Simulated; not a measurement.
# NbCd3, PBE0: a self-consistent calculation at fixed positions

Program: an electronic-structure code (development build), plane waves with its own PAW datasets. The cell is a known structure type with other elements put in, at an estimated volume. It was generated, and needn't be a real material.

## Input

Lengths are in Å, energies in eV and positions fractional. Keys for the starting density, mixing and convergence are left out.

```yaml
crystal:
  lattice:
    - [4.708334, 0.0, 0.0]
    - [0.0, 4.708334, 0.0]
    - [0.0, 0.0, 4.708334]
  atoms:
    - { symbol: Nb, position: [0.0, 0.0, 0.0] }
    - { symbol: Cd, position: [0.5, 0.0, 0.0] }
    - { symbol: Cd, position: [0.0, 0.5, 0.0] }
    - { symbol: Cd, position: [0.0, 0.0, 0.5] }
kpoints:
  mp_grid: { grid: [2, 2, 2], shift: [0, 0, 0] }
magnetization:
  spin_polarized: false
scf:
  occupations: { method: fermi_dirac }
hamiltonian:
  pseudopotentials: { kind: paw }
  xc: pbe0
basis:
  ecutwfc: 420
```

## Result

The hybrid ran on the mesh above. Its free energy and density were then corrected to a 4×4×4 mesh, by adding the change that a PBE run showed between the two meshes.

- Free energy: -29316.3406 eV per cell, -7329.0852 eV per atom (its zero depends on the PAW datasets)
- Valence electrons: 73
- k-points at the start of the run: 4
- Spin: not polarised

Electrons near each atom are the smooth valence density's integral over a sphere (radii in Å: Nb 1.40, Cd 1.40). The spheres may overlap, only waves up to 11 Å⁻¹ are summed, and the values aren't ionic charges.

| Atom | Electrons |
|---|---|
| Nb 1 | 12.39 |
| Cd 2 | 19.16 |
| Cd 3 | 19.16 |
| Cd 4 | 19.16 |

Long-wave Fourier components of the smooth valence density, as its integral over the cell times exp(-iG·r), in electrons:

| h k l | d, Å | Re | Im |
|---|---|---|---|
| 0 0 1 | 4.708 | 26.5 | 0.00 |
| 0 1 0 | 4.708 | 26.5 | 0.00 |
| 1 0 0 | 4.708 | 26.5 | 0.00 |
| 0 1 1 | 3.329 | -6.69 | 0.00 |
| 0 1 -1 | 3.329 | -6.69 | 0.00 |
| 1 0 1 | 3.329 | -6.69 | 0.00 |
| 1 0 -1 | 3.329 | -6.69 | 0.00 |
| 1 1 0 | 3.329 | -6.69 | 0.00 |
| 1 -1 0 | 3.329 | -6.69 | 0.00 |
| 1 1 1 | 2.718 | -31.4 | 0.00 |
| 1 1 -1 | 2.718 | -31.4 | 0.00 |
| 1 -1 1 | 2.718 | -31.4 | 0.00 |
| 1 -1 -1 | 2.718 | -31.4 | 0.00 |
| 0 0 2 | 2.354 | 38.1 | 0.00 |

This state isn't known to be the ground state.
